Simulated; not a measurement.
# YBr6LiCs2, r2SCAN: a self-consistent calculation at fixed positions

Program: an electronic-structure code (development build), plane waves with its own PAW datasets. The cell is a known structure type with other elements put in, at an estimated volume. It was generated, and needn't be a real material.

## Input

Lengths are in Å, energies in eV and positions fractional. Keys for the starting density, mixing and convergence are left out.

```yaml
crystal:
  lattice:
    - [0.0, 5.407701, 5.407701]
    - [5.407701, 0.0, 5.407701]
    - [5.407701, 5.407701, 0.0]
  atoms:
    - { symbol: "Y", position: [0.0, 0.0, 0.0] }
    - { symbol: Br, position: [0.74954, 0.25046, 0.25046] }
    - { symbol: Br, position: [0.25046, 0.74954, 0.25046] }
    - { symbol: Br, position: [0.25046, 0.74954, 0.74954] }
    - { symbol: Br, position: [0.74954, 0.25046, 0.74954] }
    - { symbol: Br, position: [0.25046, 0.25046, 0.74954] }
    - { symbol: Br, position: [0.74954, 0.74954, 0.25046] }
    - { symbol: Li, position: [0.5, 0.5, 0.5] }
    - { symbol: Cs, position: [0.25, 0.25, 0.25] }
    - { symbol: Cs, position: [0.75, 0.75, 0.75] }
kpoints:
  mp_grid: { grid: [3, 3, 3], shift: [0.0, 0.0, 0.0] }
magnetization:
  spin_polarized: false
scf:
  occupations: { method: cold, width: 0.1378 }
  lower_state_search: "off"
hamiltonian:
  pseudopotentials: { kind: paw }
  xc: r2scan
basis:
  ecutwfc: 500
```

## Result

- Free energy: -32214.6279 eV per cell, -3221.4628 eV per atom (its zero depends on the PAW datasets)
- Energy extrapolated to zero smearing: -32214.6279 eV per cell
- Valence electrons: 74
- k-points at the start of the run: 4
- Spin: not polarised

Electrons near each atom are the smooth valence density's integral over a sphere (radii in Å: Y 1.40, Br 1.40, Li 1.40, Cs 1.40). The spheres may overlap, only waves up to 11 Å⁻¹ are summed, and the values aren't ionic charges.

| Atom | Electrons |
|---|---|
| Y 1 | 8.88 |
| Br 2 | 6.18 |
| Br 3 | 6.18 |
| Br 4 | 6.18 |
| Br 5 | 6.18 |
| Br 6 | 6.18 |
| Br 7 | 6.18 |
| Li 8 | 2.55 |
| Cs 9 | 6.68 |
| Cs 10 | 6.68 |

Long-wave Fourier components of the smooth valence density, as the integral over the cell of the density times exp(-iG·r), in electrons:

| h k l | d, Å | Re | Im |
|---|---|---|---|
| 0 0 1 | 6.244 | 6.21 | 0.00 |
| 0 1 0 | 6.244 | 6.21 | 0.00 |
| 1 0 0 | 6.244 | 6.21 | 0.00 |
| 1 1 1 | 6.244 | 6.21 | 0.00 |
| 0 1 1 | 5.408 | 9.12 | 0.00 |
| 1 0 1 | 5.408 | 9.12 | 0.00 |
| 1 1 0 | 5.408 | 9.12 | 0.00 |
| 0 1 -1 | 3.824 | 9.03 | 0.00 |
| 1 0 -1 | 3.824 | 9.03 | 0.00 |
| 1 1 2 | 3.824 | 9.03 | 0.00 |
| 1 2 1 | 3.824 | 9.03 | 0.00 |
| 1 -1 0 | 3.824 | 9.03 | 0.00 |
| 2 1 1 | 3.824 | 9.03 | 0.00 |
| 0 1 2 | 3.261 | 3.82 | 0.00 |

This state isn't known to be the ground state.
